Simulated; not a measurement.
# Os4S7, r2SCAN: a self-consistent calculation at fixed positions

Program: an electronic-structure code (development build), plane waves with its own PAW datasets. The cell is a crystal's, with a point defect. It was generated, and needn't be a real material.

## Input

Lengths are in Å, energies in eV and positions fractional. Keys for the starting density, mixing and convergence are left out.

```yaml
crystal:
  lattice:
    - [5.61035, 0.026515, -0.044853]
    - [0.026515, 5.839939, 0.067056]
    - [-0.044853, 0.067056, 5.751375]
  atoms:
    - { symbol: Os, position: [0.02607, 0.997001, 0.0058] }
    - { symbol: Os, position: [0.521646, 0.972832, 0.485877] }
    - { symbol: Os, position: [0.490899, 0.503686, 0.984251] }
    - { symbol: Os, position: [0.994267, 0.494219, 0.509165] }
    - { symbol: S, position: [0.385538, 0.364933, 0.371103] }
    - { symbol: S, position: [0.129998, 0.636824, 0.911526] }
    - { symbol: S, position: [0.83282, 0.109163, 0.626959] }
    - { symbol: S, position: [0.601208, 0.60844, 0.610248] }
    - { symbol: S, position: [0.882494, 0.388481, 0.099898] }
    - { symbol: S, position: [0.121215, 0.875689, 0.416753] }
    - { symbol: S, position: [0.373978, 0.13316, 0.908273] }
kpoints:
  mp_grid: { grid: [3, 3, 3], shift: [0.5, 0.0, 0.0] }
magnetization:
  spin_polarized: false
scf:
  occupations: { method: fermi_dirac }
  lower_state_search: "off"
hamiltonian:
  pseudopotentials: { kind: paw }
  xc: r2scan
basis:
  ecutwfc: 500
```

## Result

- Free energy: -51929.9160 eV per cell, -4720.9015 eV per atom (its zero depends on the PAW datasets)
- Energy extrapolated to zero smearing: -51929.8527 eV per cell
- Valence electrons: 106
- k-points at the start of the run: 14
- Spin: not polarised

Electrons near each atom are the smooth valence density's integral over a sphere (radii in Å: Os 1.40, S 1.32). The spheres may overlap, only waves up to 11 Å⁻¹ are summed, and the values aren't ionic charges.

| Atom | Electrons |
|---|---|
| Os 1 | 15.03 |
| Os 2 | 15.19 |
| Os 3 | 15.20 |
| Os 4 | 14.87 |
| S 5 | 5.48 |
| S 6 | 5.78 |
| S 7 | 5.73 |
| S 8 | 5.71 |
| S 9 | 5.50 |
| S 10 | 5.52 |
| S 11 | 5.52 |

Long-wave Fourier components of the smooth valence density, as the integral over the cell of the density times exp(-iG·r), in electrons:

| h k l | d, Å | Re | Im |
|---|---|---|---|
| 0 1 0 | 5.839 | -3.53 | -0.88 |
| 0 0 1 | 5.750 | -2.60 | 3.37 |
| 1 0 0 | 5.610 | 1.78 | -3.77 |
| 0 1 1 | 4.145 | -4.30 | -4.33 |
| 1 1 0 | 4.064 | 4.24 | -0.79 |
| 0 1 -1 | 4.050 | -0.66 | -2.75 |
| 1 0 -1 | 4.048 | 4.84 | -5.62 |
| 1 -1 0 | 4.026 | -0.14 | -2.12 |
| 1 0 1 | 3.984 | 0.17 | -8.58 |
| 1 -1 -1 | 3.341 | 32.7 | -6.73 |
| 1 1 1 | 3.326 | 32.1 | 0.17 |
| 1 1 -1 | 3.312 | 32.3 | -1.08 |
| 1 -1 1 | 3.256 | 27.6 | -5.36 |
| 0 2 0 | 2.919 | 35.5 | 1.21 |

This state isn't known to be the ground state.
